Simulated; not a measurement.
# Mg2Bi2Nb, HSE06: a self-consistent calculation at fixed positions

Program: an electronic-structure code (development build), plane waves with its own PAW datasets. The cell is a known structure type with other elements put in, then strained and with its atoms displaced. It was generated, and needn't be a real material.

## Input

Lengths are in Å, energies in eV and positions fractional. Keys for the starting density, mixing and convergence are left out.

```yaml
crystal:
  lattice:
    - [2.294595, 3.912726, -0.112206]
    - [-2.392521, 3.969263, -0.037846]
    - [-0.120738, -0.140664, 7.55909]
  atoms:
    - { symbol: Mg, position: [0.349044, 0.319161, 0.621933] }
    - { symbol: Mg, position: [0.657238, 0.654464, 0.373112] }
    - { symbol: Bi, position: [0.298151, 0.369508, 0.23544] }
    - { symbol: Bi, position: [0.662935, 0.672575, 0.772416] }
    - { symbol: Nb, position: [0.01724, 0.013103, 0.988798] }
kpoints:
  mp_grid: { grid: [3, 3, 1], shift: [0, 0, 0] }
magnetization:
  spin_polarized: false
scf:
  occupations: { method: gaussian, width: 0.0332 }
hamiltonian:
  pseudopotentials: { kind: paw }
  xc: hse06
basis:
  ecutwfc: 420
```

## Result

The hybrid ran on the mesh above. Its free energy and density were then corrected to a 5×5×3 mesh, by adding the change that a PBE run showed between the two meshes.

- Free energy: -33201.0096 eV per cell, -6640.2019 eV per atom (its zero depends on the PAW datasets)
- Valence electrons: 63
- k-points at the start of the run: 5
- Spin: not polarised

Electrons near each atom are the smooth valence density's integral over a sphere (radii in Å: Mg 1.40, Bi 1.40, Nb 1.40). The spheres may overlap, only waves up to 11 Å⁻¹ are summed, and the values aren't ionic charges.

| Atom | Electrons |
|---|---|
| Mg 1 | 8.87 |
| Mg 2 | 8.92 |
| Bi 3 | 13.02 |
| Bi 4 | 13.00 |
| Nb 5 | 10.93 |

Long-wave Fourier components of the smooth valence density, as its integral over the cell times exp(-iG·r), in electrons:

| h k l | d, Å | Re | Im |
|---|---|---|---|
| 0 0 1 | 7.552 | 1.51 | 0.52 |
| 0 1 0 | 4.072 | -10.9 | 0.22 |
| 1 0 0 | 3.982 | -8.67 | -1.81 |
| 1 1 0 | 3.938 | -8.47 | -1.99 |
| 0 0 2 | 3.776 | -10.9 | 2.15 |
| 0 1 1 | 3.597 | 6.24 | 3.95 |
| 1 0 -1 | 3.592 | 21.1 | 1.01 |
| 0 1 -1 | 3.571 | 17.7 | -3.01 |
| 1 1 -1 | 3.548 | 4.81 | -1.67 |
| 1 0 1 | 3.456 | 5.06 | -2.08 |
| 1 1 1 | 3.438 | 17.4 | -1.83 |
| 1 0 -2 | 2.807 | 25.8 | -0.60 |
| 0 1 2 | 2.780 | -0.32 | -2.00 |
| 1 1 -2 | 2.779 | -2.35 | -2.23 |

This state isn't known to be the ground state.
